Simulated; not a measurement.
# F2LuPt2, a composed functional: a self-consistent calculation at fixed positions

Program: an electronic-structure code (development build), plane waves with its own PAW datasets. The cell is a known structure type with other elements put in, at an estimated volume, with no exact symmetry. It was generated, and needn't be a real material.

## Input

Lengths are in Å, energies in eV and positions fractional. Keys for the starting density, mixing and convergence are left out.

```yaml
crystal:
  lattice:
    - [-0.01025824, 4.01524259, 0.01644381]
    - [3.98000673, -0.01025824, 0.0183924]
    - [1.96255576, 1.98253868, -4.94871261]
  atoms:
    - { symbol: F, position: [0.368751, 0.380521, 0.264192] }
    - { symbol: F, position: [0.649627, 0.645145, 0.71978] }
    - { symbol: Lu, position: [0.980098, 0.005033, 0.99929] }
    - { symbol: Pt, position: [0.784133, 0.26363, 0.489865] }
    - { symbol: Pt, position: [0.208338, 0.754203, 0.499291] }
kpoints:
  mp_grid: { grid: [5, 5, 4], shift: [0.5, 0.0, 0.5] }
magnetization:
  spin_polarized: false
scf:
  occupations: { method: methfessel_paxton, width: 0.0316 }
  lower_state_search: "off"
hamiltonian:
  pseudopotentials: { kind: paw }
  xc: { exchange: { b88: 0.79, rpw86: 0.21 }, correlation: pbe }
basis:
  ecutwfc: 420
```

## Result

- Free energy: -41535.4609 eV per cell, -8307.0922 eV per atom (its zero depends on the PAW datasets)
- Energy extrapolated to zero smearing: -41535.4609 eV per cell
- Valence electrons: 75
- k-points at the start of the run: 50
- Spin: not polarised

Electrons near each atom are the smooth valence density's integral over a sphere (radii in Å: F 0.96, Lu 1.40, Pt 1.40). The spheres may overlap, only waves up to 11 Å⁻¹ are summed, and the values aren't ionic charges.

| Atom | Electrons |
|---|---|
| F 1 | 6.70 |
| F 2 | 6.72 |
| Lu 3 | 22.61 |
| Pt 4 | 17.00 |
| Pt 5 | 17.02 |

Long-wave Fourier components of the smooth valence density, as its integral over the cell times exp(-iG·r), in electrons:

| h k l | d, Å | Re | Im |
|---|---|---|---|
| 0 0 1 | 4.966 | -10.3 | -1.02 |
| 1 0 0 | 3.733 | 17.5 | 2.96 |
| 1 0 1 | 3.712 | 5.57 | 2.21 |
| 0 1 0 | 3.706 | 10.3 | 0.08 |
| 0 1 1 | 3.683 | 11.4 | -0.28 |
| 1 -1 0 | 2.834 | 6.88 | 1.25 |
| 1 1 1 | 2.819 | 7.07 | 0.69 |
| 1 0 -1 | 2.565 | 18.6 | 1.03 |
| 0 1 -1 | 2.557 | 24.4 | -1.68 |
| 1 0 2 | 2.544 | 26.4 | 2.71 |
| 0 1 2 | 2.534 | 24.0 | -0.18 |
| 0 0 2 | 2.483 | 23.1 | 0.38 |
| 1 1 0 | 2.465 | 30.7 | 1.03 |
| 1 -1 1 | 2.462 | 31.2 | 4.32 |

This state isn't known to be the ground state.
